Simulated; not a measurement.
# RuSnF6, PBE with spin-orbit coupling: a self-consistent calculation at fixed positions

Program: an electronic-structure code (development build), plane waves with its own PAW datasets. The cell is a known structure type with other elements put in, at an estimated volume. It was generated, and needn't be a real material.

## Input

Lengths are in Å, energies in eV and positions fractional. Keys for the starting density, mixing and convergence are left out.

```yaml
crystal:
  lattice:
    - [2.613934, 4.527464, 0.0]
    - [-2.613934, 4.527464, 0.0]
    - [-2.613934, 1.509151, 4.655229]
  atoms:
    - { symbol: Ru, position: [0.5, 0.0, 0.5], spin: 2, spin_axis: [0.5, 0.86603, 0.0] }
    - { symbol: Sn, position: [0.0, 0.0, 0.0] }
    - { symbol: F, position: [0.421, 0.56, 0.249] }
    - { symbol: F, position: [0.019, 0.172, 0.249] }
    - { symbol: F, position: [0.809, 0.77, 0.249] }
    - { symbol: F, position: [0.579, 0.44, 0.751] }
    - { symbol: F, position: [0.981, 0.828, 0.751] }
    - { symbol: F, position: [0.191, 0.23, 0.751] }
kpoints:
  mp_grid: { grid: [4, 5, 4], shift: [0.0, 0.5, 0.0] }
magnetization:
  noncollinear: true
  spin_orbit: true
scf:
  occupations: { method: fermi_dirac }
hamiltonian:
  pseudopotentials: { kind: paw_fr }
  xc: pbe
basis:
  ecutwfc: 420
```

## Result

- Free energy: -16754.0841 eV per cell, -2094.2605 eV per atom (its zero depends on the PAW datasets)
- Energy extrapolated to zero smearing: -16754.0286 eV per cell
- Valence electrons: 72
- k-points at the start of the run: 42
- Spin: spinor wavefunctions
- Total spin moment of the cell: about (1.9, 3.4, 0.1) μB

Electrons near each atom are the smooth valence density's integral over a sphere (radii in Å: Ru 1.40, Sn 1.40, F 0.96). The spheres may overlap, only waves up to 11 Å⁻¹ are summed, and the values aren't ionic charges. The spin moments are the program's own, under a smooth weight round each atom that overlaps its neighbours', so an atom can show some of a neighbour's spin and they needn't add up to the total.

| Atom | Electrons | Spin moment (x, y, z), μB |
|---|---|---|
| Ru 1 | 14.22 | 1.44, 2.54, 0.11 |
| Sn 2 | 12.80 | 0.01, 0.02, 0.00 |
| F 3 | 6.70 | 0.05, 0.09, 0.00 |
| F 4 | 6.70 | 0.05, 0.09, 0.00 |
| F 5 | 6.70 | 0.05, 0.09, 0.00 |
| F 6 | 6.70 | 0.05, 0.09, 0.00 |
| F 7 | 6.70 | 0.05, 0.09, 0.00 |
| F 8 | 6.70 | 0.05, 0.09, 0.00 |

Long-wave Fourier components of the smooth valence density, as its integral over the cell times exp(-iG·r), in electrons:

| h k l | d, Å | Re | Im |
|---|---|---|---|
| 0 0 1 | 4.655 | -1.67 | 0.00 |
| 0 1 1 | 4.307 | 4.04 | 0.00 |
| 1 0 0 | 4.307 | 4.02 | 0.00 |
| 1 1 0 | 4.307 | 4.03 | 0.00 |
| 0 1 0 | 3.799 | 16.5 | 0.00 |
| 1 0 -1 | 3.799 | 16.5 | 0.00 |
| 1 1 1 | 3.799 | 16.5 | 0.00 |
| 1 1 -1 | 2.765 | 19.8 | 0.00 |
| 0 1 2 | 2.765 | 19.8 | 0.00 |
| 1 0 1 | 2.765 | 19.8 | 0.00 |
| 1 -1 -1 | 2.614 | 2.24 | 0.00 |
| 1 2 1 | 2.614 | 2.24 | 0.00 |
| 2 1 0 | 2.614 | 2.27 | 0.00 |
| 0 1 -1 | 2.377 | -5.50 | 0.00 |

This state isn't known to be the ground state.
